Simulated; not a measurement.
# CsHgF3, r2SCAN: a self-consistent calculation at fixed positions

Program: an electronic-structure code (development build), plane waves with its own PAW datasets. The cell matches entry 1527533 of the Crystallography Open Database, at 0.992 times its volume per atom.

## Input

Lengths are in Å, energies in eV and positions fractional. Keys for the starting density, mixing and convergence are left out.

```yaml
crystal:
  lattice:
    - [4.557901, 0.0, 0.0]
    - [0.0, 4.557901, 0.0]
    - [0.0, 0.0, 4.557901]
  atoms:
    - { symbol: Cs, position: [0.0, 0.0, 0.0] }
    - { symbol: Hg, position: [0.5, 0.5, 0.5] }
    - { symbol: F, position: [0.0, 0.5, 0.5] }
    - { symbol: F, position: [0.5, 0.0, 0.5] }
    - { symbol: F, position: [0.5, 0.5, 0.0] }
kpoints:
  mp_grid: { grid: [4, 4, 4], shift: [0.0, 0.0, 0.0] }
magnetization:
  spin_polarized: false
scf:
  occupations: { method: tetrahedron }
  lower_state_search: "off"
hamiltonian:
  pseudopotentials: { kind: paw }
  xc: r2scan
basis:
  ecutwfc: 500
```

## Result

- Free energy: -21945.3203 eV per cell, -4389.0641 eV per atom (its zero depends on the PAW datasets)
- Valence electrons: 50
- k-points at the start of the run: 10
- Spin: not polarised

Electrons near each atom are the smooth valence density's integral over a sphere (radii in Å: Cs 1.40, Hg 1.40, F 0.96). The spheres may overlap, only waves up to 11 Å⁻¹ are summed, and the values aren't ionic charges.

| Atom | Electrons |
|---|---|
| Cs 1 | 6.69 |
| Hg 2 | 18.39 |
| F 3 | 6.70 |
| F 4 | 6.70 |
| F 5 | 6.70 |

Long-wave Fourier components of the smooth valence density, as its integral over the cell times exp(-iG·r), in electrons:

| h k l | d, Å | Re | Im |
|---|---|---|---|
| 0 0 1 | 4.558 | -16.9 | 0.00 |
| 0 1 0 | 4.558 | -16.9 | 0.00 |
| 1 0 0 | 4.558 | -16.9 | 0.00 |
| 0 1 1 | 3.223 | 10.9 | 0.00 |
| 0 1 -1 | 3.223 | 10.9 | 0.00 |
| 1 0 1 | 3.223 | 10.9 | 0.00 |
| 1 0 -1 | 3.223 | 10.9 | 0.00 |
| 1 1 0 | 3.223 | 10.9 | 0.00 |
| 1 -1 0 | 3.223 | 10.9 | 0.00 |
| 1 1 1 | 2.631 | 6.33 | 0.00 |
| 1 1 -1 | 2.631 | 6.33 | 0.00 |
| 1 -1 1 | 2.631 | 6.33 | 0.00 |
| 1 -1 -1 | 2.631 | 6.33 | 0.00 |
| 0 0 2 | 2.279 | 24.5 | 0.00 |

This state isn't known to be the ground state.
